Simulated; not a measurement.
# Li2ZrTeP6, PBE: a self-consistent calculation at fixed positions

Program: an electronic-structure code (development build), plane waves with its own PAW datasets. The cell is a known structure type with other elements put in, then strained and with its atoms displaced. It was generated, and needn't be a real material.

## Input

Lengths are in Å, energies in eV and positions fractional. Keys for the starting density, mixing and convergence are left out.

```yaml
crystal:
  lattice:
    - [2.869075, 5.05984, -0.015139]
    - [-3.037676, 5.157181, -0.040876]
    - [-2.958505, 1.722641, 5.33284]
  atoms:
    - { symbol: Li, position: [0.284004, 0.432179, 0.852971] }
    - { symbol: Li, position: [0.764412, 0.472446, 0.294188] }
    - { symbol: Zr, position: [0.982266, 0.004213, 0.995649] }
    - { symbol: Te, position: [0.495851, 0.003185, 0.484506] }
    - { symbol: P, position: [0.129519, 0.157224, 0.22057] }
    - { symbol: P, position: [0.710291, 0.921495, 0.205626] }
    - { symbol: P, position: [0.383917, 0.48491, 0.220197] }
    - { symbol: P, position: [0.234632, 0.15423, 0.731175] }
    - { symbol: P, position: [0.623649, 0.489993, 0.726073] }
    - { symbol: P, position: [0.890397, 0.88518, 0.722782] }
kpoints:
  mp_grid: { grid: [4, 4, 4], shift: [0.5, 0.5, 0.0] }
magnetization:
  spin_polarized: false
scf:
  occupations: { method: fermi_dirac, width: 0.0851 }
  lower_state_search: "off"
hamiltonian:
  pseudopotentials: { kind: paw }
  xc: pbe
basis:
  ecutwfc: 420
```

## Result

- Free energy: -16097.1925 eV per cell, -1609.7192 eV per atom (its zero depends on the PAW datasets)
- Energy extrapolated to zero smearing: -16097.1131 eV per cell
- Valence electrons: 64
- k-points at the start of the run: 32
- Spin: not polarised

Electrons near each atom are the smooth valence density's integral over a sphere (radii in Å: Li 1.40, Zr 1.40, Te 1.40, P 1.39). The spheres may overlap, only waves up to 11 Å⁻¹ are summed, and the values aren't ionic charges.

| Atom | Electrons |
|---|---|
| Li 1 | 3.47 |
| Li 2 | 3.24 |
| Zr 3 | 11.18 |
| Te 4 | 15.05 |
| P 5 | 4.87 |
| P 6 | 5.04 |
| P 7 | 4.75 |
| P 8 | 4.63 |
| P 9 | 4.74 |
| P 10 | 4.73 |

Long-wave Fourier components of the smooth valence density, as its integral over the cell times exp(-iG·r), in electrons:

| h k l | d, Å | Re | Im |
|---|---|---|---|
| 0 0 1 | 5.355 | -2.03 | -1.28 |
| 0 1 1 | 4.917 | -4.22 | -1.46 |
| 1 1 0 | 4.881 | -4.16 | 1.35 |
| 1 0 0 | 4.811 | -4.40 | 0.41 |
| 0 1 0 | 4.382 | 18.4 | -3.92 |
| 1 1 1 | 4.288 | 17.6 | 5.12 |
| 1 0 -1 | 4.266 | 17.7 | -3.08 |
| 1 1 -1 | 3.173 | 17.3 | 1.20 |
| 0 1 2 | 3.156 | 17.6 | 0.34 |
| 1 0 1 | 3.144 | 17.2 | 0.71 |
| 1 2 1 | 2.992 | 14.2 | 0.87 |
| 1 -1 -1 | 2.952 | 13.8 | 0.36 |
| 2 1 0 | 2.908 | 13.8 | 1.83 |
| 0 1 -1 | 2.747 | -3.45 | 0.03 |

This state isn't known to be the ground state.
